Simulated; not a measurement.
# Nb5Mo4As4, r2SCAN: a self-consistent calculation at fixed positions

Program: an electronic-structure code (development build), plane waves with its own PAW datasets. The cell is a known structure type with other elements put in, at an estimated volume. It was generated, and needn't be a real material.

## Input

Lengths are in Å, energies in eV and positions fractional. Keys for the starting density, mixing and convergence are left out.

```yaml
crystal:
  lattice:
    - [0.0, 0.0, 3.734819]
    - [5.291251, -5.291251, 1.86741]
    - [5.291251, 5.291251, -1.86741]
  atoms:
    - { symbol: Nb, position: [0.0, 0.0, 0.0] }
    - { symbol: Nb, position: [0.37722, 0.93317, 0.68761] }
    - { symbol: Nb, position: [0.31039, 0.31239, 0.93317] }
    - { symbol: Nb, position: [0.62278, 0.06683, 0.31239] }
    - { symbol: Nb, position: [0.68961, 0.68761, 0.06683] }
    - { symbol: Mo, position: [0.11385, 0.2915, 0.5192] }
    - { symbol: Mo, position: [0.40535, 0.4808, 0.2915] }
    - { symbol: Mo, position: [0.88615, 0.7085, 0.4808] }
    - { symbol: Mo, position: [0.59465, 0.5192, 0.7085] }
    - { symbol: As, position: [0.2434, 0.8174, 0.3042] }
    - { symbol: As, position: [0.0608, 0.6958, 0.8174] }
    - { symbol: As, position: [0.7566, 0.1826, 0.6958] }
    - { symbol: As, position: [0.9392, 0.3042, 0.1826] }
kpoints:
  mp_grid: { grid: [5, 3, 3], shift: [0.0, 0.5, 0.5] }
magnetization:
  spin_polarized: false
scf:
  occupations: { method: gaussian, width: 0.0335 }
  lower_state_search: "off"
hamiltonian:
  pseudopotentials: { kind: paw }
  xc: r2scan
basis:
  ecutwfc: 500
```

## Result

- Free energy: -62150.0069 eV per cell, -4780.7698 eV per atom (its zero depends on the PAW datasets)
- Energy extrapolated to zero smearing: -62150.0037 eV per cell
- Valence electrons: 181
- k-points at the start of the run: 23
- Spin: not polarised

Electrons near each atom are the smooth valence density's integral over a sphere (radii in Å: Nb 1.40, Mo 1.40, As 1.40). The spheres may overlap, only waves up to 11 Å⁻¹ are summed, and the values aren't ionic charges.

| Atom | Electrons |
|---|---|
| Nb 1 | 11.48 |
| Nb 2 | 11.36 |
| Nb 3 | 11.36 |
| Nb 4 | 11.36 |
| Nb 5 | 11.36 |
| Mo 6 | 12.94 |
| Mo 7 | 12.94 |
| Mo 8 | 12.94 |
| Mo 9 | 12.94 |
| As 10 | 14.87 |
| As 11 | 14.87 |
| As 12 | 14.87 |
| As 13 | 14.87 |

Long-wave Fourier components of the smooth valence density, as its integral over the cell times exp(-iG·r), in electrons:

| h k l | d, Å | Re | Im |
|---|---|---|---|
| 0 1 0 | 7.483 | -5.56 | 0.00 |
| 0 0 1 | 7.483 | -5.56 | 0.00 |
| 0 1 -1 | 5.291 | 0.57 | 0.00 |
| 0 1 1 | 5.291 | 0.57 | 0.00 |
| 0 2 0 | 3.741 | -23.0 | 0.00 |
| 0 0 2 | 3.741 | -23.0 | 0.00 |
| 1 0 0 | 3.522 | 10.8 | 0.00 |
| 1 0 -1 | 3.522 | 10.8 | 0.00 |
| 1 1 0 | 3.522 | 10.8 | 0.00 |
| 1 1 -1 | 3.522 | 10.8 | 0.00 |
| 0 2 1 | 3.346 | 18.1 | 0.00 |
| 0 2 -1 | 3.346 | -13.3 | 0.00 |
| 0 1 2 | 3.346 | -13.3 | 0.00 |
| 0 1 -2 | 3.346 | 18.1 | 0.00 |

This state isn't known to be the ground state.
